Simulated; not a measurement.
# Li10O5Ag8Cl8, a composed functional: a self-consistent calculation at fixed positions

Program: an electronic-structure code (development build), plane waves with its own PAW datasets. The cell is a stack of two films. It was generated, and needn't be a real material.

## Input

Lengths are in Å, energies in eV and positions fractional. Keys for the starting density, mixing and convergence are left out.

```yaml
crystal:
  lattice:
    - [3.73087, 0.042535, -0.076382]
    - [1.902272, 3.112414, -0.088977]
    - [-0.89788, -0.68935, 41.832913]
  atoms:
    - { symbol: Li, position: [0.590129, 0.195488, 0.010227] }
    - { symbol: Li, position: [0.917358, 0.564565, 0.064831] }
    - { symbol: Li, position: [0.291447, 0.854402, 0.117946] }
    - { symbol: Li, position: [0.577472, 0.253324, 0.171577] }
    - { symbol: Li, position: [0.94244, 0.53694, 0.222435] }
    - { symbol: Li, position: [0.301063, 0.860559, 0.039256] }
    - { symbol: Li, position: [0.644649, 0.190821, 0.087765] }
    - { symbol: Li, position: [0.953633, 0.54983, 0.141008] }
    - { symbol: Li, position: [0.301596, 0.863217, 0.196063] }
    - { symbol: Li, position: [0.57817, 0.222581, 0.248164] }
    - { symbol: O, position: [0.954367, 0.544838, 0.02611] }
    - { symbol: O, position: [0.235385, 0.917164, 0.076681] }
    - { symbol: O, position: [0.602766, 0.222044, 0.134815] }
    - { symbol: O, position: [0.955926, 0.542067, 0.182599] }
    - { symbol: O, position: [0.271328, 0.901595, 0.23387] }
    - { symbol: Ag, position: [0.31201, 0.381196, 0.339359] }
    - { symbol: Ag, position: [0.648582, 0.694402, 0.427543] }
    - { symbol: Ag, position: [0.031799, 0.976732, 0.51952] }
    - { symbol: Ag, position: [0.338994, 0.352059, 0.607664] }
    - { symbol: Ag, position: [0.717603, 0.660609, 0.701555] }
    - { symbol: Ag, position: [0.025231, 0.982765, 0.793169] }
    - { symbol: Ag, position: [0.339171, 0.345834, 0.879629] }
    - { symbol: Ag, position: [0.668836, 0.704639, 0.970357] }
    - { symbol: Cl, position: [0.651754, 0.715871, 0.292326] }
    - { symbol: Cl, position: [0.00822, 0.006616, 0.381783] }
    - { symbol: Cl, position: [0.338595, 0.297175, 0.472788] }
    - { symbol: Cl, position: [0.6503, 0.705884, 0.564153] }
    - { symbol: Cl, position: [0.010354, 0.993633, 0.652892] }
    - { symbol: Cl, position: [0.335993, 0.304974, 0.748157] }
    - { symbol: Cl, position: [0.680589, 0.683008, 0.834153] }
    - { symbol: Cl, position: [0.019805, 0.003834, 0.929324] }
kpoints:
  mp_grid: { grid: [6, 6, 1], shift: [0.5, 0.0, 0.0] }
magnetization:
  spin_polarized: false
scf:
  occupations: { method: gaussian, width: 0.0661 }
  lower_state_search: "off"
hamiltonian:
  pseudopotentials: { kind: paw }
  xc: { exchange: r2scan, correlation: pbesol }
basis:
  ecutwfc: 500
```

## Result

- Free energy: -74517.3451 eV per cell, -2403.7853 eV per atom (its zero depends on the PAW datasets)
- Energy extrapolated to zero smearing: -74517.3319 eV per cell
- Valence electrons: 268
- k-points at the start of the run: 18
- Spin: not polarised

Electrons near each atom are the smooth valence density's integral over a sphere (radii in Å: Li 1.40, O 0.95, Ag 1.40, Cl 1.28). The spheres may overlap, only waves up to 11 Å⁻¹ are summed, and the values aren't ionic charges.

| Atom | Electrons |
|---|---|
| Li 1 | 3.05 |
| Li 2 | 4.29 |
| Li 3 | 3.74 |
| Li 4 | 4.73 |
| Li 5 | 4.12 |
| Li 6 | 4.48 |
| Li 7 | 3.40 |
| Li 8 | 3.91 |
| Li 9 | 4.43 |
| Li 10 | 2.84 |
| O 11 | 5.69 |
| O 12 | 5.80 |
| O 13 | 5.76 |
| O 14 | 5.77 |
| O 15 | 5.68 |
| Ag 16 | 17.82 |
| Ag 17 | 17.83 |
| Ag 18 | 17.81 |
| Ag 19 | 17.84 |
| Ag 20 | 17.78 |
| Ag 21 | 17.86 |
| Ag 22 | 17.80 |
| Ag 23 | 17.94 |
| Cl 24 | 6.19 |
| Cl 25 | 6.25 |
| Cl 26 | 6.23 |
| Cl 27 | 6.25 |
| Cl 28 | 6.21 |
| Cl 29 | 6.23 |
| Cl 30 | 6.25 |
| Cl 31 | 6.23 |

Long-wave Fourier components of the smooth valence density, as its integral over the cell times exp(-iG·r), in electrons:

| h k l | d, Å | Re | Im |
|---|---|---|---|
| 0 0 1 | 41.789 | -6.95 | 15.4 |
| 0 0 2 | 20.895 | 7.73 | 9.65 |
| 0 0 3 | 13.930 | 0.99 | -2.09 |
| 0 0 4 | 10.447 | -4.75 | 1.20 |
| 0 0 5 | 8.358 | 8.49 | 10.1 |
| 0 0 6 | 6.965 | 8.82 | -1.89 |
| 0 0 7 | 5.970 | -0.64 | -1.29 |
| 0 0 8 | 5.224 | -4.66 | 12.0 |
| 0 0 9 | 4.643 | 9.97 | 8.01 |
| 0 0 10 | 4.179 | 17.8 | -11.2 |
| 0 0 11 | 3.799 | -26.7 | 75.7 |
| 0 0 12 | 3.482 | -21.0 | -20.8 |
| 1 1 -1 | 3.227 | -3.79 | -9.01 |
| 1 1 0 | 3.224 | -17.5 | -0.35 |

This state isn't known to be the ground state.
